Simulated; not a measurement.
# Pt, r2SCAN: a self-consistent calculation at fixed positions

Program: an electronic-structure code (development build), plane waves with its own PAW datasets. The system is an isolated atom, molecule or cluster in a periodic box.

## Input

Lengths are in Å, energies in eV and positions fractional. Keys for the starting density, mixing and convergence are left out.

```yaml
crystal:
  lattice:
    - [10.121018, 0.0, 0.0]
    - [0.0, 10.562865, 0.0]
    - [0.0, 0.0, 10.600058]
  atoms:
    - { symbol: Pt, position: [0.5, 0.5, 0.5], spin: 2.0 }
kpoints:
  mp_grid: { grid: [1, 1, 1], shift: [0.0, 0.0, 0.0] }
magnetization:
  spin_polarized: true
  initial_magnetization: 2
scf:
  occupations: { method: fermi_dirac }
hamiltonian:
  pseudopotentials: { kind: paw }
  xc: r2scan
basis:
  ecutwfc: 500
```

## Result

The moments were held by a constraint that the input above leaves out: spin_locking {"lock_magnetization": "hard"}.

- Free energy: -12531.1151 eV per cell, -12531.1151 eV per atom (its zero depends on the PAW datasets)
- Energy extrapolated to zero smearing: -12531.0964 eV per cell
- Valence electrons: 18
- k-points at the start of the run: 1 (the crystal's symmetry wasn't imposed)
- Spin: collinear
- Total spin moment of the cell: about 2.0 μB

Electrons near each atom are the smooth valence density's integral over a sphere (radii in Å: Pt 1.40). The spheres may overlap, only waves up to 11 Å⁻¹ are summed, and the values aren't ionic charges. The spin moments are the program's own, from other spheres that don't overlap.

| Atom | Electrons | Spin moment, μB |
|---|---|---|
| Pt 1 | 16.46 | 2.00 |

Long-wave Fourier components of the smooth valence density, as its integral over the cell times exp(-iG·r), in electrons:

| h k l | d, Å | Re | Im |
|---|---|---|---|
| 0 0 1 | 10.600 | -17.1 | 0.00 |
| 0 1 0 | 10.563 | -17.2 | 0.00 |
| 1 0 0 | 10.121 | -17.2 | 0.00 |
| 0 1 1 | 7.482 | 16.4 | 0.00 |
| 0 1 -1 | 7.482 | 16.4 | 0.00 |
| 1 0 1 | 7.320 | 16.4 | 0.00 |
| 1 0 -1 | 7.320 | 16.4 | 0.00 |
| 1 1 0 | 7.308 | 16.4 | 0.00 |
| 1 -1 0 | 7.308 | 16.4 | 0.00 |
| 1 1 1 | 6.017 | -15.7 | 0.00 |
| 1 1 -1 | 6.017 | -15.7 | 0.00 |
| 1 -1 1 | 6.017 | -15.7 | 0.00 |
| 1 -1 -1 | 6.017 | -15.7 | 0.00 |
| 0 0 2 | 5.300 | 14.9 | 0.00 |
